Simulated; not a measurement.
# Cl8Li6Co, a composed functional +U: a self-consistent calculation at fixed positions

Program: an electronic-structure code (development build), plane waves with its own PAW datasets. The cell matches entry 1530129 of the Crystallography Open Database, at 1.026 times its volume per atom.

## Input

Lengths are in Å, energies in eV and positions fractional. Keys for the starting density, mixing and convergence are left out.

```yaml
crystal:
  lattice:
    - [0.0, 5.172378, 5.172378]
    - [5.172378, 0.0, 5.172378]
    - [5.172378, 5.172378, 0.0]
  atoms:
    - { symbol: Cl, position: [0.757, 0.243, 0.243] }
    - { symbol: Cl, position: [0.243, 0.757, 0.243] }
    - { symbol: Cl, position: [0.243, 0.757, 0.757] }
    - { symbol: Cl, position: [0.757, 0.243, 0.757] }
    - { symbol: Cl, position: [0.243, 0.243, 0.757] }
    - { symbol: Cl, position: [0.757, 0.757, 0.243] }
    - { symbol: Cl, position: [0.25, 0.25, 0.25] }
    - { symbol: Cl, position: [0.75, 0.75, 0.75] }
    - { symbol: Li, position: [0.5, 0.0, 0.0] }
    - { symbol: Li, position: [0.5, 0.0, 0.5] }
    - { symbol: Li, position: [0.0, 0.5, 0.5] }
    - { symbol: Li, position: [0.0, 0.5, 0.0] }
    - { symbol: Li, position: [0.5, 0.5, 0.0] }
    - { symbol: Li, position: [0.0, 0.0, 0.5] }
    - { symbol: Co, position: [0.0, 0.0, 0.0] }
kpoints:
  mp_grid: { grid: [3, 3, 3], shift: [0.0, 0.0, 0.0] }
magnetization:
  spin_polarized: false
scf:
  occupations: { method: gaussian, width: 0.0834 }
  lower_state_search: "off"
hamiltonian:
  pseudopotentials: { kind: paw }
  xc:
    exchange: { pbe: { weight: 1.0, kappa: 1.221, mu: 0.2512 } }
    correlation: lyp
  hubbard:
    projectors: all-electron-ortho-atomic
    sites: [{ species: Co, l: d, u_eff: 3.14 }]
basis:
  ecutwfc: 420
```

## Result

- Free energy: -15125.6144 eV per cell, -1008.3743 eV per atom (its zero depends on the PAW datasets)
- Energy extrapolated to zero smearing: -15125.5962 eV per cell
- Valence electrons: 91
- k-points at the start of the run: 4
- Spin: not polarised

Electrons near each atom are the smooth valence density's integral over a sphere (radii in Å: Cl 1.28, Li 1.40, Co 1.39). The spheres may overlap, only waves up to 11 Å⁻¹ are summed, and the values aren't ionic charges.

| Atom | Electrons |
|---|---|
| Cl 1 | 6.26 |
| Cl 2 | 6.26 |
| Cl 3 | 6.26 |
| Cl 4 | 6.26 |
| Cl 5 | 6.26 |
| Cl 6 | 6.26 |
| Cl 7 | 6.29 |
| Cl 8 | 6.29 |
| Li 9 | 2.58 |
| Li 10 | 2.58 |
| Li 11 | 2.58 |
| Li 12 | 2.58 |
| Li 13 | 2.58 |
| Li 14 | 2.58 |
| Co 15 | 16.10 |

Eigenvalues of the Hubbard occupation matrices (for one spin):

- Co 15 3d: 0.42 0.42 0.99 0.99 0.99

Long-wave Fourier components of the smooth valence density, as its integral over the cell times exp(-iG·r), in electrons:

| h k l | d, Å | Re | Im |
|---|---|---|---|
| 0 0 1 | 5.973 | 17.0 | 0.00 |
| 0 1 0 | 5.973 | 17.0 | 0.00 |
| 1 0 0 | 5.973 | 17.0 | 0.00 |
| 1 1 1 | 5.973 | 17.0 | 0.00 |
| 0 1 1 | 5.172 | 10.4 | 0.00 |
| 1 0 1 | 5.172 | 10.4 | 0.00 |
| 1 1 0 | 5.172 | 10.4 | 0.00 |
| 0 1 -1 | 3.657 | 9.74 | 0.00 |
| 1 0 -1 | 3.657 | 9.74 | 0.00 |
| 1 1 2 | 3.657 | 9.74 | 0.00 |
| 1 2 1 | 3.657 | 9.74 | 0.00 |
| 1 -1 0 | 3.657 | 9.74 | 0.00 |
| 2 1 1 | 3.657 | 9.74 | 0.00 |
| 0 1 2 | 3.119 | 12.4 | 0.00 |

A later search on this cell and these settings reached a state 1.9 meV per atom lower, so the state above isn't the ground state.
